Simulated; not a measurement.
# Cl12Te2K4, PBE: a self-consistent calculation at fixed positions

Program: an electronic-structure code (development build), plane waves with its own PAW datasets. The cell is a crystal's, with a point defect. It was generated, and needn't be a real material.

## Input

Lengths are in Å, energies in eV and positions fractional. Keys for the starting density, mixing and convergence are left out.

```yaml
crystal:
  lattice:
    - [-3.805372, 3.50877, 5.302095]
    - [7.307877, -0.030643, -0.19249]
    - [3.744086, 10.654611, -5.436153]
  atoms:
    - { symbol: Cl, position: [0.005549, 0.991822, 0.99055] }
    - { symbol: Te, position: [0.545882, 0.039204, 0.530531] }
    - { symbol: K, position: [0.401323, 0.729609, 0.86152] }
    - { symbol: K, position: [0.860915, 0.728613, 0.367666] }
    - { symbol: K, position: [0.121393, 0.209483, 0.644552] }
    - { symbol: K, position: [0.624443, 0.247029, 0.10935] }
    - { symbol: Cl, position: [0.356966, 0.276184, 0.856347] }
    - { symbol: Cl, position: [0.873907, 0.241001, 0.38078] }
    - { symbol: Cl, position: [0.136434, 0.756749, 0.597276] }
    - { symbol: Cl, position: [0.650965, 0.746328, 0.121082] }
    - { symbol: Cl, position: [0.114787, 0.211161, 0.122751] }
    - { symbol: Cl, position: [0.648517, 0.261509, 0.624398] }
    - { symbol: Cl, position: [0.175871, 0.738221, 0.120666] }
    - { symbol: Cl, position: [0.642487, 0.753006, 0.62078] }
    - { symbol: Cl, position: [0.385559, 0.772217, 0.370441] }
    - { symbol: Cl, position: [0.868298, 0.780997, 0.872595] }
    - { symbol: Cl, position: [0.363667, 0.20816, 0.368309] }
    - { symbol: Te, position: [0.869216, 0.24875, 0.877815] }
kpoints:
  mp_grid: { grid: [3, 3, 2], shift: [0.0, 0.0, 0.0] }
magnetization:
  spin_polarized: false
scf:
  occupations: { method: fermi_dirac }
  lower_state_search: "off"
hamiltonian:
  pseudopotentials: { kind: paw }
  xc: pbe
total_charge: 1
basis:
  ecutwfc: 420
```

## Result

- Free energy: -33080.1122 eV per cell, -1837.7840 eV per atom (its zero depends on the PAW datasets)
- Energy extrapolated to zero smearing: -33079.8897 eV per cell
- Valence electrons: 151
- k-points at the start of the run: 10
- Spin: not polarised

Electrons near each atom are the smooth valence density's integral over a sphere (radii in Å: Cl 1.28, Te 1.40, K 1.40). The spheres may overlap, only waves up to 11 Å⁻¹ are summed, and the values aren't ionic charges.

| Atom | Electrons |
|---|---|
| Cl 1 | 6.01 |
| Te 2 | 14.11 |
| K 3 | 7.79 |
| K 4 | 7.77 |
| K 5 | 7.78 |
| K 6 | 7.77 |
| Cl 7 | 6.09 |
| Cl 8 | 6.12 |
| Cl 9 | 6.16 |
| Cl 10 | 6.01 |
| Cl 11 | 6.02 |
| Cl 12 | 6.41 |
| Cl 13 | 6.03 |
| Cl 14 | 6.17 |
| Cl 15 | 6.05 |
| Cl 16 | 6.11 |
| Cl 17 | 6.09 |
| Te 18 | 13.88 |

Long-wave Fourier components of the smooth valence density, as its integral over the cell times exp(-iG·r), in electrons:

| h k l | d, Å | Re | Im |
|---|---|---|---|
| 0 0 1 | 11.833 | -2.00 | 10.2 |
| 1 -1 0 | 6.287 | -10.2 | 7.17 |
| 1 0 0 | 6.213 | -2.65 | 10.9 |
| 1 -1 -1 | 6.141 | 24.9 | 8.39 |
| 0 1 1 | 6.083 | -0.99 | -2.16 |
| 0 0 2 | 5.917 | 17.4 | 3.97 |
| 0 1 0 | 5.846 | 22.3 | -9.92 |
| 1 0 1 | 5.814 | 15.5 | 2.25 |
| 1 0 -1 | 5.233 | 19.5 | -1.23 |
| 1 -1 1 | 5.106 | 4.32 | 5.56 |
| 0 1 2 | 5.059 | 17.5 | -6.67 |
| 1 -1 -2 | 4.878 | -3.93 | -2.70 |
| 0 1 -1 | 4.673 | -15.9 | -5.22 |
| 1 0 2 | 4.586 | -9.03 | 14.4 |

This state isn't known to be the ground state.
